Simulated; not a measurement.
# CaTi2As2, r2SCANh: a self-consistent calculation at fixed positions

Program: an electronic-structure code (development build), plane waves with its own PAW datasets. The cell is a known structure type with other elements put in, at an estimated volume. It was generated, and needn't be a real material.

## Input

Lengths are in Å, energies in eV and positions fractional. Keys for the starting density, mixing and convergence are left out.

```yaml
crystal:
  lattice:
    - [2.128893, 3.687351, 0.0]
    - [-2.128893, 3.687351, 0.0]
    - [0.0, 0.0, 6.994934]
  atoms:
    - { symbol: Ca, position: [0.0, 0.0, 0.0], spin: 0.0 }
    - { symbol: Ti, position: [0.3333, 0.3334, 0.6342], spin: 1.0 }
    - { symbol: Ti, position: [0.6667, 0.6666, 0.3658], spin: -1.0 }
    - { symbol: As, position: [0.3333, 0.3334, 0.2507], spin: 0.0 }
    - { symbol: As, position: [0.6667, 0.6666, 0.7493], spin: 0.0 }
kpoints:
  mp_grid: { grid: [3, 3, 2], shift: [0, 0, 0] }
magnetization:
  spin_polarized: true
scf:
  occupations: { method: fermi_dirac, width: 0.071 }
hamiltonian:
  pseudopotentials: { kind: paw }
  xc: r2scanh
basis:
  ecutwfc: 500
```

## Result

The hybrid ran on the mesh above. Its free energy and density were then corrected to a 5×5×3 mesh, by adding the change that an r2SCAN run showed between the two meshes.

- Free energy: -16562.5235 eV per cell, -3312.5047 eV per atom (its zero depends on the PAW datasets)
- Valence electrons: 64
- k-points at the start of the run: 8
- Spin: collinear
- Total spin moment of the cell: about 0.0 μB

Electrons near each atom are the smooth valence density's integral over a sphere (radii in Å: Ca 1.40, Ti 1.40, As 1.40). The spheres may overlap, only waves up to 11 Å⁻¹ are summed, and the values aren't ionic charges. The spin moments are the program's own, from other spheres that don't overlap.

| Atom | Electrons | Spin moment, μB |
|---|---|---|
| Ca 1 | 8.43 | 0.00 |
| Ti 2 | 10.82 | 1.06 |
| Ti 3 | 10.82 | -1.06 |
| As 4 | 14.39 | 0.04 |
| As 5 | 14.39 | -0.04 |

Long-wave Fourier components of the smooth valence density, as its integral over the cell times exp(-iG·r), in electrons:

| h k l | d, Å | Re | Im |
|---|---|---|---|
| 0 0 1 | 6.995 | -5.75 | 0.00 |
| 1 0 0 | 3.687 | -13.3 | 0.00 |
| 1 1 0 | 3.687 | -13.3 | 0.00 |
| 0 1 0 | 3.687 | -13.4 | 0.00 |
| 0 0 2 | 3.498 | -17.8 | 0.00 |
| 1 0 1 | 3.262 | 2.67 | 0.00 |
| 1 0 -1 | 3.262 | 19.7 | 0.00 |
| 1 1 1 | 3.262 | 19.7 | 0.00 |
| 1 1 -1 | 3.262 | 2.67 | 0.00 |
| 0 1 1 | 3.262 | 2.68 | 0.00 |
| 0 1 -1 | 3.262 | 19.7 | 0.00 |
| 1 0 2 | 2.538 | 3.72 | 0.00 |
| 1 0 -2 | 2.538 | 25.1 | 0.00 |
| 1 1 2 | 2.538 | 25.1 | 0.00 |

This state isn't known to be the ground state.
